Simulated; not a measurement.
# TbO2, r2SCAN: a self-consistent calculation at fixed positions

Program: an electronic-structure code (development build), plane waves with its own PAW datasets. The cell is a known structure type with other elements put in, then strained and with its atoms displaced. It was generated, and needn't be a real material.

## Input

Lengths are in Å, energies in eV and positions fractional. Keys for the starting density, mixing and convergence are left out.

```yaml
crystal:
  lattice:
    - [-0.021481, 2.617242, 2.723167]
    - [2.649322, 0.032868, 2.668819]
    - [2.656275, 2.569847, 0.025914]
  atoms:
    - { symbol: Tb, position: [0.007263, 0.027194, 0.964317] }
    - { symbol: O, position: [0.296465, 0.276154, 0.242215] }
    - { symbol: O, position: [0.77314, 0.760041, 0.722034] }
kpoints:
  mp_grid: { grid: [6, 6, 6], shift: [0.0, 0.0, 0.0] }
magnetization:
  spin_polarized: false
scf:
  occupations: { method: gaussian, width: 0.0764 }
  lower_state_search: standard
hamiltonian:
  pseudopotentials: { kind: paw }
  xc: r2scan
basis:
  ecutwfc: 500
```

## Result

- Free energy: -11091.7853 eV per cell, -3697.2618 eV per atom (its zero depends on the PAW datasets)
- Energy extrapolated to zero smearing: -11091.7796 eV per cell
- Valence electrons: 31
- k-points at the start of the run: 112
- Spin: not polarised

Electrons near each atom are the smooth valence density's integral over a sphere (radii in Å: Tb 1.40, O 0.95). The spheres may overlap, only waves up to 11 Å⁻¹ are summed, and the values aren't ionic charges.

| Atom | Electrons |
|---|---|
| Tb 1 | 17.02 |
| O 2 | 5.69 |
| O 3 | 5.69 |

Long-wave Fourier components of the smooth valence density, as its integral over the cell times exp(-iG·r), in electrons:

| h k l | d, Å | Re | Im |
|---|---|---|---|
| 1 0 0 | 3.096 | 11.1 | -0.40 |
| 1 1 1 | 3.063 | 13.4 | -0.29 |
| 0 0 1 | 3.022 | 10.7 | 2.51 |
| 0 1 0 | 3.012 | 11.0 | -1.90 |
| 1 1 0 | 2.682 | 2.42 | 0.46 |
| 0 1 1 | 2.663 | 2.17 | 0.57 |
| 1 0 1 | 2.576 | 1.95 | 2.67 |
| 1 0 -1 | 1.900 | 12.0 | -3.68 |
| 2 1 1 | 1.887 | 11.8 | -2.56 |
| 1 2 1 | 1.880 | 11.9 | -2.87 |
| 1 -1 0 | 1.857 | 12.2 | 0.28 |
| 1 1 2 | 1.847 | 11.7 | 0.98 |
| 0 1 -1 | 1.830 | 11.3 | -3.74 |
| 2 1 0 | 1.630 | 5.93 | -1.85 |

This state isn't known to be the ground state.
